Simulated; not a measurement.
# YbH4, PBE: a self-consistent calculation at fixed positions

Program: an electronic-structure code (development build), plane waves with its own PAW datasets. The system is an isolated atom, molecule or cluster in a periodic box.

## Input

Lengths are in Å, energies in eV and positions fractional. Keys for the starting density, mixing and convergence are left out.

```yaml
crystal:
  lattice:
    - [13.511859, 0.0, 0.0]
    - [0.0, 14.010905, 0.0]
    - [0.0, 0.0, 13.718731]
  atoms:
    - { symbol: Yb, position: [0.501122142, 0.513495082, 0.511228377], spin: 1 }
    - { symbol: H, position: [0.598316307, 0.588596809, 0.404170286] }
    - { symbol: H, position: [0.510765605, 0.61262363, 0.602512943] }
    - { symbol: H, position: [0.401683693, 0.417093432, 0.604373484] }
    - { symbol: H, position: [0.491531782, 0.38737637, 0.395626516] }
kpoints:
  mp_grid: { grid: [1, 1, 1], shift: [0.0, 0.0, 0.0] }
magnetization:
  spin_polarized: true
scf:
  occupations: { method: fermi_dirac }
hamiltonian:
  pseudopotentials: { kind: paw }
  xc: pbe
basis:
  ecutwfc: 420
```

## Result

- Free energy: -13853.1188 eV per cell, -2770.6238 eV per atom (its zero depends on the PAW datasets)
- Energy extrapolated to zero smearing: -13853.0814 eV per cell
- Valence electrons: 28
- k-points at the start of the run: 1
- Spin: collinear
- Total spin moment of the cell: about 2.0 μB

Electrons near each atom are the smooth valence density's integral over a sphere (radii in Å: Yb 1.40, H 0.66). The spheres may overlap, only waves up to 11 Å⁻¹ are summed, and the values aren't ionic charges. The spin moments are the program's own, from other spheres that don't overlap.

| Atom | Electrons | Spin moment, μB |
|---|---|---|
| Yb 1 | 21.93 | 0.44 |
| H 2 | 0.56 | 0.27 |
| H 3 | 0.65 | 0.13 |
| H 4 | 0.55 | 0.30 |
| H 5 | 0.52 | 0.41 |

Long-wave Fourier components of the smooth valence density, as its integral over the cell times exp(-iG·r), in electrons:

| h k l | d, Å | Re | Im |
|---|---|---|---|
| 0 1 0 | 14.011 | -26.4 | 2.02 |
| 0 0 1 | 13.719 | -26.4 | 1.69 |
| 1 0 0 | 13.512 | -27.0 | 0.19 |
| 0 1 1 | 9.802 | 24.7 | -3.62 |
| 0 1 -1 | 9.802 | 25.4 | -0.34 |
| 1 1 0 | 9.726 | 24.7 | -2.14 |
| 1 -1 0 | 9.726 | 26.4 | 1.82 |
| 1 0 1 | 9.627 | 26.3 | -1.86 |
| 1 0 -1 | 9.627 | 24.8 | 1.45 |
| 1 1 1 | 7.934 | -23.8 | 3.70 |
| 1 1 -1 | 7.934 | -23.4 | 0.52 |
| 1 -1 1 | 7.934 | -26.1 | -0.14 |
| 1 -1 -1 | 7.934 | -23.8 | -3.37 |
| 0 2 0 | 7.005 | 22.5 | -3.75 |

This state isn't known to be the ground state.
